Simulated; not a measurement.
# Sm2Zn4, PBE: a self-consistent calculation at fixed positions

Program: an electronic-structure code (development build), plane waves with its own PAW datasets. The cell is disordered. It was generated, and needn't be a real material.

## Input

Lengths are in Å, energies in eV and positions fractional. Keys for the starting density, mixing and convergence are left out.

```yaml
crystal:
  lattice:
    - [4.819461, 0.031336, 0.066752]
    - [0.600374, 5.443063, 0.121508]
    - [-0.094968, 0.754808, 4.981758]
  atoms:
    - { symbol: Sm, position: [0.872242, 0.939739, 0.930386] }
    - { symbol: Sm, position: [0.395893, 0.115219, 0.422035] }
    - { symbol: Zn, position: [0.085817, 0.687496, 0.492105] }
    - { symbol: Zn, position: [0.178507, 0.371615, 0.896505] }
    - { symbol: Zn, position: [0.409363, 0.663068, 0.117772] }
    - { symbol: Zn, position: [0.85254, 0.405963, 0.263903] }
kpoints:
  mp_grid: { grid: [4, 4, 4], shift: [0.5, 0.5, 0.0] }
magnetization:
  spin_polarized: false
scf:
  occupations: { method: fermi_dirac }
  lower_state_search: "off"
hamiltonian:
  pseudopotentials: { kind: paw }
  xc: pbe
basis:
  ecutwfc: 420
```

## Result

- Free energy: -29756.4004 eV per cell, -4959.4001 eV per atom (its zero depends on the PAW datasets)
- Energy extrapolated to zero smearing: -29755.6251 eV per cell
- Valence electrons: 80
- k-points at the start of the run: 32
- Spin: not polarised

Electrons near each atom are the smooth valence density's integral over a sphere (radii in Å: Sm 1.40, Zn 1.40). The spheres may overlap, only waves up to 11 Å⁻¹ are summed, and the values aren't ionic charges.

| Atom | Electrons |
|---|---|
| Sm 1 | 13.75 |
| Sm 2 | 13.76 |
| Zn 3 | 11.43 |
| Zn 4 | 11.43 |
| Zn 5 | 11.45 |
| Zn 6 | 11.43 |

Long-wave Fourier components of the smooth valence density, as its integral over the cell times exp(-iG·r), in electrons:

| h k l | d, Å | Re | Im |
|---|---|---|---|
| 0 1 0 | 5.361 | -4.21 | 1.55 |
| 0 0 1 | 4.966 | 4.96 | -12.2 |
| 1 0 0 | 4.786 | 9.63 | -10.6 |
| 0 1 1 | 3.998 | -2.89 | 10.0 |
| 1 1 0 | 3.801 | -6.04 | 9.02 |
| 1 0 -1 | 3.489 | -0.64 | -2.76 |
| 1 0 1 | 3.405 | 5.02 | 13.6 |
| 1 -1 0 | 3.376 | -5.72 | 3.50 |
| 0 1 -1 | 3.368 | -2.53 | -5.79 |
| 1 1 1 | 3.178 | -6.60 | -5.54 |
| 1 -1 -1 | 2.969 | 25.6 | 14.0 |
| 1 1 -1 | 2.881 | 22.9 | 2.47 |
| 0 2 0 | 2.680 | -0.02 | 0.27 |
| 1 -1 1 | 2.643 | 9.68 | 38.8 |

This state isn't known to be the ground state.
